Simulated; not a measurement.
# Ti2Cd, r2SCAN: a self-consistent calculation at fixed positions

Program: an electronic-structure code (development build), plane waves with its own PAW datasets. The cell is strained, with displaced atoms. It was generated, and needn't be a real material.

## Input

Lengths are in Å, energies in eV and positions fractional. Keys for the starting density, mixing and convergence are left out.

```yaml
crystal:
  lattice:
    - [0.003317, 2.903107, 0.003377]
    - [2.899321, 0.003317, -0.003017]
    - [1.458386, 1.445303, -6.83448]
  atoms:
    - { symbol: Ti, position: [0.344092, 0.300288, 0.343959] }
    - { symbol: Ti, position: [0.701306, 0.713817, 0.635482] }
    - { symbol: Cd, position: [0.998556, 0.00304, 0.992798] }
kpoints:
  mp_grid: { grid: [6, 6, 3], shift: [0.0, 0.0, 0.5] }
magnetization:
  spin_polarized: false
scf:
  occupations: { method: fermi_dirac }
  lower_state_search: "off"
hamiltonian:
  pseudopotentials: { kind: paw }
  xc: r2scan
basis:
  ecutwfc: 500
```

## Result

- Free energy: -13277.1347 eV per cell, -4425.7116 eV per atom (its zero depends on the PAW datasets)
- Energy extrapolated to zero smearing: -13277.1009 eV per cell
- Valence electrons: 44
- k-points at the start of the run: 56
- Spin: not polarised

Electrons near each atom are the smooth valence density's integral over a sphere (radii in Å: Ti 1.40, Cd 1.40). The spheres may overlap, only waves up to 11 Å⁻¹ are summed, and the values aren't ionic charges.

| Atom | Electrons |
|---|---|
| Ti 1 | 10.81 |
| Ti 2 | 10.80 |
| Cd 3 | 18.85 |

Long-wave Fourier components of the smooth valence density, as its integral over the cell times exp(-iG·r), in electrons:

| h k l | d, Å | Re | Im |
|---|---|---|---|
| 0 0 1 | 6.835 | 5.24 | -0.02 |
| 0 0 2 | 3.417 | 10.6 | 0.81 |
| 1 0 0 | 2.841 | 7.09 | 0.96 |
| 1 0 1 | 2.838 | 6.79 | 1.19 |
| 0 1 1 | 2.837 | 4.70 | 0.17 |
| 0 1 0 | 2.835 | 9.30 | -0.09 |
| 1 0 -1 | 2.451 | 22.9 | -2.82 |
| 0 1 2 | 2.448 | 23.4 | 1.83 |
| 1 0 2 | 2.446 | 23.1 | 0.98 |
| 0 1 -1 | 2.444 | 22.4 | -1.94 |
| 0 0 3 | 2.278 | 20.6 | 3.41 |
| 1 1 1 | 2.054 | 19.2 | -0.86 |
| 1 -1 0 | 2.049 | 19.2 | -0.69 |
| 1 0 -2 | 1.993 | 2.13 | 1.20 |

This state isn't known to be the ground state.
